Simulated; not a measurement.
# Cu18S12K6, r2SCAN +U: a self-consistent calculation at fixed positions

Program: an electronic-structure code (development build), plane waves with its own PAW datasets. The cell is a slab in vacuum. It was generated, and needn't be a real material.

## Input

Lengths are in Å, energies in eV and positions fractional. Keys for the starting density, mixing and convergence are left out.

```yaml
crystal:
  lattice:
    - [3.975971, 0.0, 0.0]
    - [-2.214412, 12.434611, 0.0]
    - [0.0, 0.0, 24.320128]
  atoms:
    - { symbol: Cu, position: [0.350582, 0.185956, 0.148329] }
    - { symbol: Cu, position: [0.672432, 0.714983, 0.321656] }
    - { symbol: Cu, position: [0.978652, 0.245788, 0.491935] }
    - { symbol: Cu, position: [0.241618, 0.968221, 0.15738] }
    - { symbol: Cu, position: [0.574258, 0.498367, 0.328112] }
    - { symbol: Cu, position: [0.886224, 0.023775, 0.500991] }
    - { symbol: S, position: [0.299875, 0.163072, 0.055665] }
    - { symbol: S, position: [0.625724, 0.696405, 0.227741] }
    - { symbol: S, position: [0.944642, 0.218604, 0.39593] }
    - { symbol: S, position: [0.955963, 0.46486, 0.078486] }
    - { symbol: S, position: [0.28504, 0.993726, 0.252763] }
    - { symbol: S, position: [0.605103, 0.519095, 0.424044] }
    - { symbol: Cu, position: [0.884373, 0.292013, 0.101765] }
    - { symbol: Cu, position: [0.214264, 0.823965, 0.2722] }
    - { symbol: Cu, position: [0.533729, 0.351341, 0.44567] }
    - { symbol: Cu, position: [0.373096, 0.333095, 0.036743] }
    - { symbol: Cu, position: [0.700338, 0.858152, 0.205912] }
    - { symbol: Cu, position: [0.022744, 0.389049, 0.377854] }
    - { symbol: K, position: [0.155117, 0.918836, 0.01393] }
    - { symbol: K, position: [0.483163, 0.446951, 0.185423] }
    - { symbol: K, position: [0.808864, 0.97303, 0.357484] }
    - { symbol: K, position: [0.092697, 0.710931, 0.119715] }
    - { symbol: K, position: [0.428987, 0.238624, 0.293058] }
    - { symbol: K, position: [0.741844, 0.764669, 0.462974] }
    - { symbol: Cu, position: [0.768565, 0.091435, 0.096862] }
    - { symbol: Cu, position: [0.092332, 0.619397, 0.265299] }
    - { symbol: Cu, position: [0.428896, 0.150675, 0.436655] }
    - { symbol: Cu, position: [0.476927, 0.537679, 0.039312] }
    - { symbol: Cu, position: [0.798525, 0.062303, 0.21148] }
    - { symbol: Cu, position: [0.127981, 0.590713, 0.381577] }
    - { symbol: S, position: [0.558181, 0.711241, 0.0212] }
    - { symbol: S, position: [0.882503, 0.237977, 0.191008] }
    - { symbol: S, position: [0.210852, 0.760107, 0.364466] }
    - { symbol: S, position: [0.714175, 0.923106, 0.115284] }
    - { symbol: S, position: [0.023976, 0.44812, 0.286949] }
    - { symbol: S, position: [0.338284, 0.977012, 0.457523] }
kpoints:
  mp_grid: { grid: [5, 2, 1], shift: [0.5, 0.0, 0.0] }
magnetization:
  spin_polarized: false
scf:
  occupations: { method: fermi_dirac, width: 0.0433 }
  lower_state_search: "off"
hamiltonian:
  pseudopotentials: { kind: paw }
  xc: r2scan
  hubbard:
    projectors: all-electron-ortho-atomic
    sites: [{ species: Cu, l: d, u_eff: 5.36 }]
basis:
  ecutwfc: 500
```

## Result

- Free energy: -139493.3351 eV per cell, -3874.8149 eV per atom (its zero depends on the PAW datasets)
- Energy extrapolated to zero smearing: -139493.3094 eV per cell
- Valence electrons: 468
- k-points at the start of the run: 6
- Spin: not polarised

Electrons near each atom are the smooth valence density's integral over a sphere (radii in Å: Cu 1.40, S 1.32, K 1.40). The spheres may overlap, only waves up to 11 Å⁻¹ are summed, and the values aren't ionic charges.

| Atom | Electrons |
|---|---|
| Cu 1 | 18.85 |
| Cu 2 | 18.82 |
| Cu 3 | 18.30 |
| Cu 4 | 18.82 |
| Cu 5 | 18.83 |
| Cu 6 | 18.38 |
| S 7 | 5.48 |
| S 8 | 5.60 |
| S 9 | 5.49 |
| S 10 | 5.37 |
| S 11 | 5.51 |
| S 12 | 5.46 |
| Cu 13 | 18.84 |
| Cu 14 | 18.81 |
| Cu 15 | 18.63 |
| Cu 16 | 18.50 |
| Cu 17 | 18.91 |
| Cu 18 | 18.81 |
| K 19 | 7.84 |
| K 20 | 7.85 |
| K 21 | 7.85 |
| K 22 | 7.86 |
| K 23 | 7.86 |
| K 24 | 7.83 |
| Cu 25 | 18.87 |
| Cu 26 | 18.79 |
| Cu 27 | 18.77 |
| Cu 28 | 18.62 |
| Cu 29 | 18.78 |
| Cu 30 | 18.84 |
| S 31 | 5.21 |
| S 32 | 5.52 |
| S 33 | 5.57 |
| S 34 | 5.56 |
| S 35 | 5.55 |
| S 36 | 5.42 |

Eigenvalues of the Hubbard occupation matrices (for one spin):

- Cu 1 3d: 0.98 0.98 0.99 0.99 0.99
- Cu 2 3d: 0.98 0.98 0.99 0.99 0.99
- Cu 3 3d: 0.98 0.99 0.99 1.00 1.00
- Cu 4 3d: 0.98 0.98 0.99 0.99 0.99
- Cu 5 3d: 0.98 0.98 0.99 0.99 0.99
- Cu 6 3d: 0.98 0.99 1.00 1.00 1.00
- Cu 13 3d: 0.98 0.98 0.99 0.99 0.99
- Cu 14 3d: 0.97 0.99 0.99 0.99 0.99
- Cu 15 3d: 0.97 0.99 0.99 1.00 1.00
- Cu 16 3d: 0.97 0.99 0.99 1.00 1.00
- Cu 17 3d: 0.97 0.98 0.99 0.99 0.99
- Cu 18 3d: 0.97 0.98 0.99 0.99 0.99
- Cu 25 3d: 0.97 0.98 0.99 0.99 0.99
- Cu 26 3d: 0.97 0.98 0.99 0.99 0.99
- Cu 27 3d: 0.97 0.98 0.98 0.99 0.99
- Cu 28 3d: 0.96 0.98 0.99 0.99 1.00
- Cu 29 3d: 0.97 0.98 0.99 0.99 0.99
- Cu 30 3d: 0.97 0.98 0.99 0.99 0.99

Long-wave Fourier components of the smooth valence density, as the integral over the cell of the density times exp(-iG·r), in electrons:

| h k l | d, Å | Re | Im |
|---|---|---|---|
| 0 0 1 | 24.320 | -18.0 | -288 |
| 0 1 0 | 12.435 | 7.01 | -39.2 |
| 0 0 2 | 12.160 | 12.3 | -2.36 |
| 0 1 1 | 11.071 | 22.0 | -0.98 |
| 0 1 -1 | 11.071 | 6.50 | 4.35 |
| 0 1 2 | 8.694 | -42.6 | -153 |
| 0 1 -2 | 8.694 | 25.4 | -10.5 |
| 0 0 3 | 8.107 | -18.5 | -91.0 |
| 0 1 3 | 6.791 | -194 | 88.4 |
| 0 1 -3 | 6.791 | -22.9 | 30.5 |
| 0 2 0 | 6.217 | -0.84 | -8.18 |
| 0 0 4 | 6.080 | 10.1 | -3.87 |
| 0 2 1 | 6.024 | -0.75 | 5.91 |
| 0 2 -1 | 6.024 | 14.5 | 8.50 |

This state isn't known to be the ground state.
